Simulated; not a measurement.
# Yb4Sb4Sm4, a composed functional: a self-consistent calculation at fixed positions

Program: an electronic-structure code (development build), plane waves with its own PAW datasets. The cell is a known structure type with other elements put in, at an estimated volume. It was generated, and needn't be a real material.

## Input

Lengths are in Å, energies in eV and positions fractional. Keys for the starting density, mixing and convergence are left out.

```yaml
crystal:
  lattice:
    - [8.02334, 0.0, 0.0]
    - [0.0, 4.802935, 0.0]
    - [0.0, 0.0, 8.76214]
  atoms:
    - { symbol: Yb, position: [0.0177, 0.25, 0.6959] }
    - { symbol: Yb, position: [0.4823, 0.75, 0.1959] }
    - { symbol: Yb, position: [0.5177, 0.25, 0.8041] }
    - { symbol: Yb, position: [0.9823, 0.75, 0.3041] }
    - { symbol: Sb, position: [0.2595, 0.25, 0.3905] }
    - { symbol: Sb, position: [0.2405, 0.75, 0.8905] }
    - { symbol: Sb, position: [0.7595, 0.25, 0.1095] }
    - { symbol: Sb, position: [0.7405, 0.75, 0.6095] }
    - { symbol: Sm, position: [0.1454, 0.25, 0.0647] }
    - { symbol: Sm, position: [0.3546, 0.75, 0.5647] }
    - { symbol: Sm, position: [0.6454, 0.25, 0.4353] }
    - { symbol: Sm, position: [0.8546, 0.75, 0.9353] }
kpoints:
  mp_grid: { grid: [3, 4, 2], shift: [0.5, 0.0, 0.0] }
magnetization:
  spin_polarized: false
scf:
  occupations: { method: fermi_dirac }
  lower_state_search: "off"
hamiltonian:
  pseudopotentials: { kind: paw }
  xc: { exchange: rpbe, correlation: pbe }
basis:
  ecutwfc: 420
```

## Result

- Free energy: -114210.4160 eV per cell, -9517.5347 eV per atom (its zero depends on the PAW datasets)
- Energy extrapolated to zero smearing: -114208.8520 eV per cell
- Valence electrons: 220
- k-points at the start of the run: 12
- Spin: not polarised

Electrons near each atom are the smooth valence density's integral over a sphere (radii in Å: Yb 1.40, Sb 1.40, Sm 1.40). The spheres may overlap, only waves up to 11 Å⁻¹ are summed, and the values aren't ionic charges.

| Atom | Electrons |
|---|---|
| Yb 1 | 22.01 |
| Yb 2 | 22.01 |
| Yb 3 | 22.01 |
| Yb 4 | 22.01 |
| Sb 5 | 13.32 |
| Sb 6 | 13.32 |
| Sb 7 | 13.32 |
| Sb 8 | 13.32 |
| Sm 9 | 13.89 |
| Sm 10 | 13.89 |
| Sm 11 | 13.89 |
| Sm 12 | 13.89 |

Long-wave Fourier components of the smooth valence density, as its integral over the cell times exp(-iG·r), in electrons:

| h k l | d, Å | Re | Im |
|---|---|---|---|
| 1 0 1 | 5.917 | 4.13 | 0.00 |
| 1 0 -1 | 5.917 | 4.13 | 0.00 |
| 0 0 2 | 4.381 | -20.1 | 0.00 |
| 0 1 1 | 4.212 | 26.4 | 0.00 |
| 0 1 -1 | 4.212 | -26.4 | 0.00 |
| 2 0 0 | 4.012 | 19.4 | 0.00 |
| 1 0 2 | 3.845 | 12.2 | 0.00 |
| 1 0 -2 | 3.845 | -12.2 | 0.00 |
| 1 1 1 | 3.729 | 4.77 | 0.00 |
| 1 1 -1 | 3.729 | 4.77 | 0.00 |
| 1 -1 1 | 3.729 | -4.77 | 0.00 |
| 1 -1 -1 | 3.729 | -4.77 | 0.00 |
| 2 0 1 | 3.647 | 2.47 | 0.00 |
| 2 0 -1 | 3.647 | -2.47 | 0.00 |

This state isn't known to be the ground state.
